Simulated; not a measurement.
# Au2Cs2Cl6, r2SCAN: a self-consistent calculation at fixed positions

Program: an electronic-structure code (development build), plane waves with its own PAW datasets. The cell is strained, with displaced atoms. It was generated, and needn't be a real material.

## Input

Lengths are in Å, energies in eV and positions fractional. Keys for the starting density, mixing and convergence are left out.

```yaml
crystal:
  lattice:
    - [0.000264, 7.706492, 0.06555]
    - [7.725165, 0.000264, 0.028574]
    - [3.84198, 3.805813, -5.562968]
  atoms:
    - { symbol: Au, position: [0.983069, 0.997228, 0.995048] }
    - { symbol: Au, position: [0.491088, 0.49515, 0.013385] }
    - { symbol: Cs, position: [0.752625, 0.236694, 0.523766] }
    - { symbol: Cs, position: [0.252437, 0.762956, 0.497745] }
    - { symbol: Cl, position: [0.281147, 0.282871, 0.431551] }
    - { symbol: Cl, position: [0.699758, 0.710009, 0.581872] }
    - { symbol: Cl, position: [0.232011, 0.224412, 0.982203] }
    - { symbol: Cl, position: [0.22209, 0.764994, 0.997626] }
    - { symbol: Cl, position: [0.776067, 0.776779, 0.996875] }
    - { symbol: Cl, position: [0.77226, 0.238201, 0.00432] }
kpoints:
  mp_grid: { grid: [3, 3, 3], shift: [0.5, 0.0, 0.0] }
magnetization:
  spin_polarized: false
scf:
  occupations: { method: fermi_dirac }
  lower_state_search: "off"
hamiltonian:
  pseudopotentials: { kind: paw }
  xc: r2scan
basis:
  ecutwfc: 500
```

## Result

- Free energy: -44212.0845 eV per cell, -4421.2084 eV per atom (its zero depends on the PAW datasets)
- Energy extrapolated to zero smearing: -44212.0732 eV per cell
- Valence electrons: 98
- k-points at the start of the run: 14
- Spin: not polarised

Electrons near each atom are the smooth valence density's integral over a sphere (radii in Å: Au 1.40, Cs 1.40, Cl 1.28). The spheres may overlap, only waves up to 11 Å⁻¹ are summed, and the values aren't ionic charges.

| Atom | Electrons |
|---|---|
| Au 1 | 17.68 |
| Au 2 | 17.69 |
| Cs 3 | 6.66 |
| Cs 4 | 6.66 |
| Cl 5 | 6.23 |
| Cl 6 | 6.19 |
| Cl 7 | 6.14 |
| Cl 8 | 6.12 |
| Cl 9 | 6.22 |
| Cl 10 | 6.15 |

Long-wave Fourier components of the smooth valence density, as the integral over the cell of the density times exp(-iG·r), in electrons:

| h k l | d, Å | Re | Im |
|---|---|---|---|
| 1 0 0 | 6.403 | 0.38 | 0.61 |
| 0 1 0 | 6.385 | 1.29 | -0.31 |
| 0 1 1 | 6.341 | 0.30 | 1.88 |
| 1 0 1 | 6.302 | 0.46 | 2.86 |
| 0 0 1 | 5.609 | 32.7 | 1.12 |
| 1 -1 0 | 5.456 | 31.7 | 1.92 |
| 1 1 1 | 5.455 | 31.9 | 3.61 |
| 1 1 0 | 3.945 | 29.0 | 2.47 |
| 1 -1 -1 | 3.924 | 28.8 | 1.03 |
| 1 -1 1 | 3.898 | 28.4 | 0.35 |
| 1 1 2 | 3.878 | 28.6 | -0.81 |
| 0 2 1 | 3.862 | 28.1 | -0.23 |
| 2 0 1 | 3.853 | 27.8 | 3.17 |
| 1 0 -1 | 3.387 | 7.92 | -0.30 |

This state isn't known to be the ground state.
